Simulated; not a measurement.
# HNi, r2SCAN: a self-consistent calculation at fixed positions

Program: an electronic-structure code (development build), plane waves with its own PAW datasets. The cell is a known structure type with other elements put in, at an estimated volume. It was generated, and needn't be a real material.

## Input

Lengths are in Å, energies in eV and positions fractional. Keys for the starting density, mixing and convergence are left out.

```yaml
crystal:
  lattice:
    - [0.0, 2.39838, 2.39838]
    - [2.39838, 0.0, 2.39838]
    - [2.39838, 2.39838, 0.0]
  atoms:
    - { symbol: H, position: [0.25, 0.25, 0.25] }
    - { symbol: Ni, position: [0.0, 0.0, 0.0] }
kpoints:
  mp_grid: { grid: [6, 6, 6], shift: [0.0, 0.0, 0.0] }
magnetization:
  spin_polarized: false
scf:
  occupations: { method: methfessel_paxton, width: 0.0321 }
  lower_state_search: "off"
hamiltonian:
  pseudopotentials: { kind: paw }
  xc: r2scan
basis:
  ecutwfc: 500
```

## Result

- Free energy: -5859.0763 eV per cell, -2929.5381 eV per atom (its zero depends on the PAW datasets)
- Energy extrapolated to zero smearing: -5859.0761 eV per cell
- Valence electrons: 19
- k-points at the start of the run: 16
- Spin: not polarised

Electrons near each atom are the smooth valence density's integral over a sphere (radii in Å: H 0.66, Ni 1.38). The spheres may overlap, only waves up to 11 Å⁻¹ are summed, and the values aren't ionic charges.

| Atom | Electrons |
|---|---|
| H 1 | 0.57 |
| Ni 2 | 16.91 |

Long-wave Fourier components of the smooth valence density, as the integral over the cell of the density times exp(-iG·r), in electrons:

| h k l | d, Å | Re | Im |
|---|---|---|---|
| 0 1 0 | 2.769 | 13.0 | -0.63 |
| 1 0 0 | 2.769 | 13.0 | -0.63 |
| 1 1 1 | 2.769 | 13.0 | 0.63 |
| 0 0 1 | 2.769 | 13.0 | -0.63 |
| 0 1 1 | 2.398 | 11.5 | 0.00 |
| 1 0 1 | 2.398 | 11.5 | 0.00 |
| 1 1 0 | 2.398 | 11.5 | 0.00 |
| 1 2 1 | 1.696 | 9.42 | 0.00 |
| 2 1 1 | 1.696 | 9.42 | 0.00 |
| 0 1 -1 | 1.696 | 9.42 | 0.00 |
| 1 0 -1 | 1.696 | 9.42 | 0.00 |
| 1 1 2 | 1.696 | 9.42 | 0.00 |
| 1 -1 0 | 1.696 | 9.42 | 0.00 |
| 0 1 2 | 1.446 | 7.60 | 0.18 |

This state isn't known to be the ground state. Spin polarisation was switched off, and a magnetic state may lie much lower.
